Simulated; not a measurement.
# Ni4Mn11N4, r2SCAN: a self-consistent calculation at fixed positions

Program: an electronic-structure code (development build), plane waves with its own PAW datasets. The cell is a crystal's, with a point defect. It was generated, and needn't be a real material.

## Input

Lengths are in Å, energies in eV and positions fractional. Keys for the starting density, mixing and convergence are left out.

```yaml
crystal:
  lattice:
    - [3.885859, 3.770094, -3.663386]
    - [-3.910632, 3.935026, 3.803545]
    - [3.913803, 0.057694, 3.749023]
  atoms:
    - { symbol: Ni, position: [0.002151, 0.992267, 0.01232] }
    - { symbol: Ni, position: [0.482932, 0.495564, 0.055412] }
    - { symbol: Ni, position: [0.728452, 0.262941, 0.502176] }
    - { symbol: Ni, position: [0.24284, 0.742161, 0.509162] }
    - { symbol: Mn, position: [0.36641, 0.09102, 0.73707] }
    - { symbol: Mn, position: [0.133222, 0.39702, 0.266148] }
    - { symbol: Mn, position: [0.642373, 0.876026, 0.236119] }
    - { symbol: Mn, position: [0.98364, 0.0115, 0.491977] }
    - { symbol: Mn, position: [0.479302, 0.493851, 0.52816] }
    - { symbol: Mn, position: [0.752388, 0.242491, 0.002943] }
    - { symbol: Mn, position: [0.228543, 0.737231, 0.994206] }
    - { symbol: Mn, position: [0.39204, 0.136706, 0.212826] }
    - { symbol: Mn, position: [0.904701, 0.641933, 0.210724] }
    - { symbol: Mn, position: [0.120412, 0.372445, 0.737818] }
    - { symbol: Mn, position: [0.649959, 0.857238, 0.739275] }
    - { symbol: "N", position: [0.20418, 0.232315, 0.524686] }
    - { symbol: "N", position: [0.768564, 0.774468, 0.486184] }
    - { symbol: "N", position: [0.495821, 0.971539, 0.984495] }
    - { symbol: "N", position: [0.98642, 0.524622, 0.983903] }
kpoints:
  mp_grid: { grid: [3, 3, 4], shift: [0.5, 0.0, 0.5] }
magnetization:
  spin_polarized: false
scf:
  occupations: { method: cold, width: 0.0204 }
  lower_state_search: "off"
hamiltonian:
  pseudopotentials: { kind: paw }
  xc: r2scan
basis:
  ecutwfc: 500
```

## Result

- Free energy: -67853.1328 eV per cell, -3571.2175 eV per atom (its zero depends on the PAW datasets)
- Energy extrapolated to zero smearing: -67853.1331 eV per cell
- Valence electrons: 257
- k-points at the start of the run: 18
- Spin: not polarised

Electrons near each atom are the smooth valence density's integral over a sphere (radii in Å: Ni 1.38, Mn 1.40, N 1.02). The spheres may overlap, only waves up to 11 Å⁻¹ are summed, and the values aren't ionic charges.

| Atom | Electrons |
|---|---|
| Ni 1 | 17.65 |
| Ni 2 | 17.59 |
| Ni 3 | 17.48 |
| Ni 4 | 17.54 |
| Mn 5 | 14.89 |
| Mn 6 | 14.87 |
| Mn 7 | 15.11 |
| Mn 8 | 15.84 |
| Mn 9 | 14.64 |
| Mn 10 | 14.74 |
| Mn 11 | 15.48 |
| Mn 12 | 14.88 |
| Mn 13 | 15.73 |
| Mn 14 | 15.56 |
| Mn 15 | 15.41 |
| N 16 | 5.44 |
| N 17 | 5.30 |
| N 18 | 5.21 |
| N 19 | 5.38 |

Long-wave Fourier components of the smooth valence density, as the integral over the cell of the density times exp(-iG·r), in electrons:

| h k l | d, Å | Re | Im |
|---|---|---|---|
| 0 1 0 | 6.361 | 8.14 | -4.53 |
| 1 0 0 | 6.176 | -3.44 | -10.7 |
| 0 0 1 | 5.414 | 2.35 | -15.1 |
| 1 -1 0 | 5.391 | 0.14 | 13.8 |
| 1 0 1 | 4.160 | 10.8 | -4.76 |
| 0 1 -1 | 4.138 | -4.33 | -6.05 |
| 0 1 1 | 4.108 | 8.87 | 16.4 |
| 1 0 -1 | 3.987 | -7.50 | 6.95 |
| 1 -1 1 | 3.906 | -14.1 | -11.8 |
| 1 1 0 | 3.850 | 10.7 | 15.2 |
| 1 -1 -1 | 3.739 | 7.63 | -3.04 |
| 1 -2 0 | 3.296 | 13.4 | -12.6 |
| 2 -1 0 | 3.219 | -8.92 | 10.3 |
| 0 2 0 | 3.180 | 1.03 | 11.3 |

This state isn't known to be the ground state. Spin polarisation was switched off, and a magnetic state may lie much lower.
